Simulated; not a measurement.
# Pd3Y, PBE: a self-consistent calculation at fixed positions

Program: an electronic-structure code (development build), plane waves with its own PAW datasets. The cell is strained, with displaced atoms. It was generated, and needn't be a real material.

## Input

Lengths are in Å, energies in eV and positions fractional. Keys for the starting density, mixing and convergence are left out.

```yaml
crystal:
  lattice:
    - [4.288401, -0.056218, -0.047622]
    - [-0.056218, 4.154509, -0.048954]
    - [-0.047622, -0.048954, 4.035335]
  atoms:
    - { symbol: Pd, position: [0.037763, 0.484733, 0.52914] }
    - { symbol: Pd, position: [0.505847, 0.002806, 0.502514] }
    - { symbol: Pd, position: [0.460316, 0.541714, 0.001767] }
    - { symbol: "Y", position: [0.011129, 0.980146, 0.00138] }
kpoints:
  mp_grid: { grid: [4, 4, 5], shift: [0.5, 0.0, 0.5] }
magnetization:
  spin_polarized: false
scf:
  occupations: { method: fermi_dirac }
  lower_state_search: "off"
hamiltonian:
  pseudopotentials: { kind: paw }
  xc: pbe
basis:
  ecutwfc: 420
```

## Result

- Free energy: -24770.2275 eV per cell, -6192.5569 eV per atom (its zero depends on the PAW datasets)
- Energy extrapolated to zero smearing: -24770.2055 eV per cell
- Valence electrons: 65
- k-points at the start of the run: 40
- Spin: not polarised

Electrons near each atom are the smooth valence density's integral over a sphere (radii in Å: Pd 1.40, Y 1.40). The spheres may overlap, only waves up to 11 Å⁻¹ are summed, and the values aren't ionic charges.

| Atom | Electrons |
|---|---|
| Pd 1 | 17.34 |
| Pd 2 | 17.29 |
| Pd 3 | 17.34 |
| Y 4 | 9.03 |

Long-wave Fourier components of the smooth valence density, as its integral over the cell times exp(-iG·r), in electrons:

| h k l | d, Å | Re | Im |
|---|---|---|---|
| 1 0 0 | 4.286 | -7.11 | -6.94 |
| 0 1 0 | 4.152 | -6.62 | 2.98 |
| 0 0 1 | 4.034 | -6.84 | 2.57 |
| 1 -1 0 | 3.024 | -7.41 | 8.78 |
| 1 0 -1 | 2.972 | -5.97 | -2.97 |
| 1 1 0 | 2.943 | -6.23 | 2.36 |
| 0 1 -1 | 2.929 | -6.46 | 6.72 |
| 1 0 1 | 2.904 | -5.03 | 0.94 |
| 0 1 1 | 2.859 | -5.90 | 3.01 |
| 1 -1 1 | 2.421 | 29.9 | -1.24 |
| 1 -1 -1 | 2.418 | 30.9 | 2.58 |
| 1 1 -1 | 2.416 | 32.3 | 0.28 |
| 1 1 1 | 2.341 | 30.6 | -3.59 |
| 2 0 0 | 2.143 | 25.8 | -0.88 |

This state isn't known to be the ground state.
